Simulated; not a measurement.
# Lu2Si4P4, r2SCAN: a self-consistent calculation at fixed positions

Program: an electronic-structure code (development build), plane waves with its own PAW datasets. The cell is a known structure type with other elements put in, at an estimated volume. It was generated, and needn't be a real material.

## Input

Lengths are in Å, energies in eV and positions fractional. Keys for the starting density, mixing and convergence are left out.

```yaml
crystal:
  lattice:
    - [6.343845, 0.0, 0.0]
    - [0.0, 6.343845, 0.0]
    - [0.0, 0.0, 4.109574]
  atoms:
    - { symbol: Lu, position: [0.0, 0.0, 0.0] }
    - { symbol: Lu, position: [0.5, 0.5, 0.0] }
    - { symbol: Si, position: [0.3629, 0.8629, 0.5] }
    - { symbol: Si, position: [0.1371, 0.3629, 0.5] }
    - { symbol: Si, position: [0.6371, 0.1371, 0.5] }
    - { symbol: Si, position: [0.8629, 0.6371, 0.5] }
    - { symbol: P, position: [0.1618, 0.6618, 0.5] }
    - { symbol: P, position: [0.3382, 0.1618, 0.5] }
    - { symbol: P, position: [0.8382, 0.3382, 0.5] }
    - { symbol: P, position: [0.6618, 0.8382, 0.5] }
kpoints:
  mp_grid: { grid: [3, 3, 5], shift: [0.5, 0.5, 0.0] }
magnetization:
  spin_polarized: false
scf:
  occupations: { method: fermi_dirac, width: 0.0144 }
  lower_state_search: "off"
hamiltonian:
  pseudopotentials: { kind: paw }
  xc: r2scan
basis:
  ecutwfc: 500
```

## Result

- Free energy: -35061.3671 eV per cell, -3506.1367 eV per atom (its zero depends on the PAW datasets)
- Energy extrapolated to zero smearing: -35061.3653 eV per cell
- Valence electrons: 86
- k-points at the start of the run: 9
- Spin: not polarised

Electrons near each atom are the smooth valence density's integral over a sphere (radii in Å: Lu 1.40, Si 1.40, P 1.39). The spheres may overlap, only waves up to 11 Å⁻¹ are summed, and the values aren't ionic charges.

| Atom | Electrons |
|---|---|
| Lu 1 | 22.77 |
| Lu 2 | 22.77 |
| Si 3 | 5.30 |
| Si 4 | 5.30 |
| Si 5 | 5.30 |
| Si 6 | 5.30 |
| P 7 | 6.03 |
| P 8 | 6.03 |
| P 9 | 6.03 |
| P 10 | 6.03 |

Long-wave Fourier components of the smooth valence density, as its integral over the cell times exp(-iG·r), in electrons:

| h k l | d, Å | Re | Im |
|---|---|---|---|
| 1 1 0 | 4.486 | 33.5 | 0.00 |
| 1 -1 0 | 4.486 | 33.5 | 0.00 |
| 0 0 1 | 4.110 | 19.5 | 0.00 |
| 0 2 0 | 3.172 | 31.0 | 0.00 |
| 2 0 0 | 3.172 | 31.0 | 0.00 |
| 1 1 1 | 3.030 | 38.5 | 0.00 |
| 1 1 -1 | 3.030 | 38.5 | 0.00 |
| 1 -1 1 | 3.030 | 38.5 | 0.00 |
| 1 -1 -1 | 3.030 | 38.5 | 0.00 |
| 1 2 0 | 2.837 | -2.01 | 0.00 |
| 1 -2 0 | 2.837 | 2.01 | 0.00 |
| 2 1 0 | 2.837 | 2.01 | 0.00 |
| 2 -1 0 | 2.837 | -2.01 | 0.00 |
| 0 2 1 | 2.511 | 33.0 | 0.00 |

This state isn't known to be the ground state.
